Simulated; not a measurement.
# Ga4YLiCd2O2Cl2H2, PBE: a self-consistent calculation at fixed positions

Program: an electronic-structure code (development build), plane waves with its own PAW datasets. The cell is a stack of two films. It was generated, and needn't be a real material.

## Input

Lengths are in Å, energies in eV and positions fractional. Keys for the starting density, mixing and convergence are left out.

```yaml
crystal:
  lattice:
    - [4.032655, -0.029941, -0.031121]
    - [-2.042257, 3.476132, 0.034344]
    - [-0.135342, 0.094322, 18.122836]
  atoms:
    - { symbol: Ga, position: [0.556691, 0.323899, 0.379146] }
    - { symbol: Ga, position: [0.556803, 0.324353, 0.173714] }
    - { symbol: Ga, position: [0.222502, 0.656928, 0.419897] }
    - { symbol: Ga, position: [0.223555, 0.656735, 0.133176] }
    - { symbol: "Y", position: [0.886721, 0.994449, 0.275202] }
    - { symbol: Li, position: [0.890779, 0.993378, 0.044494] }
    - { symbol: Cd, position: [0.121698, 0.214235, 0.77667] }
    - { symbol: Cd, position: [0.460648, 0.882432, 0.52921] }
    - { symbol: O, position: [0.788055, 0.545697, 0.8176] }
    - { symbol: O, position: [0.795202, 0.551123, 0.569971] }
    - { symbol: Cl, position: [0.121816, 0.209616, 0.944145] }
    - { symbol: Cl, position: [0.459373, 0.88064, 0.695525] }
    - { symbol: H, position: [0.79446, 0.552515, 0.863622] }
    - { symbol: H, position: [0.793324, 0.548333, 0.614194] }
kpoints:
  mp_grid: { grid: [5, 5, 1], shift: [0.5, 0.5, 0.0] }
magnetization:
  spin_polarized: false
scf:
  occupations: { method: fermi_dirac }
  lower_state_search: "off"
hamiltonian:
  pseudopotentials: { kind: paw }
  xc: pbe
basis:
  ecutwfc: 420
```

## Result

- Free energy: -39021.8552 eV per cell, -2787.2754 eV per atom (its zero depends on the PAW datasets)
- Energy extrapolated to zero smearing: -39021.7978 eV per cell
- Valence electrons: 134
- k-points at the start of the run: 13
- Spin: not polarised

Electrons near each atom are the smooth valence density's integral over a sphere (radii in Å: Ga 1.40, Y 1.40, Li 1.40, Cd 1.40, O 0.95, Cl 1.28, H 0.66). The spheres may overlap, only waves up to 11 Å⁻¹ are summed, and the values aren't ionic charges.

| Atom | Electrons |
|---|---|
| Ga 1 | 12.26 |
| Ga 2 | 12.29 |
| Ga 3 | 12.47 |
| Ga 4 | 12.12 |
| Y 5 | 8.82 |
| Li 6 | 2.96 |
| Cd 7 | 18.47 |
| Cd 8 | 18.78 |
| O 9 | 5.90 |
| O 10 | 5.94 |
| Cl 11 | 6.22 |
| Cl 12 | 6.21 |
| H 13 | 1.48 |
| H 14 | 1.61 |

Long-wave Fourier components of the smooth valence density, as its integral over the cell times exp(-iG·r), in electrons:

| h k l | d, Å | Re | Im |
|---|---|---|---|
| 0 0 1 | 18.120 | -19.8 | -6.04 |
| 0 0 2 | 9.060 | -8.55 | 1.55 |
| 0 0 3 | 6.040 | -31.2 | -19.0 |
| 0 0 4 | 4.530 | 1.30 | -4.81 |
| 0 0 5 | 3.624 | 18.0 | 36.1 |
| 1 -1 0 | 3.507 | -9.81 | 1.62 |
| 1 0 0 | 3.462 | -10.7 | -14.3 |
| 0 1 0 | 3.461 | -3.84 | -3.20 |
| 1 -1 -1 | 3.455 | 32.4 | -11.1 |
| 1 -1 1 | 3.431 | 10.8 | 12.7 |
| 0 1 1 | 3.406 | 0.62 | -8.61 |
| 1 0 -1 | 3.405 | 18.5 | -15.6 |
| 1 0 1 | 3.395 | 24.9 | 13.1 |
| 0 1 -1 | 3.393 | -9.59 | -25.2 |

This state isn't known to be the ground state.
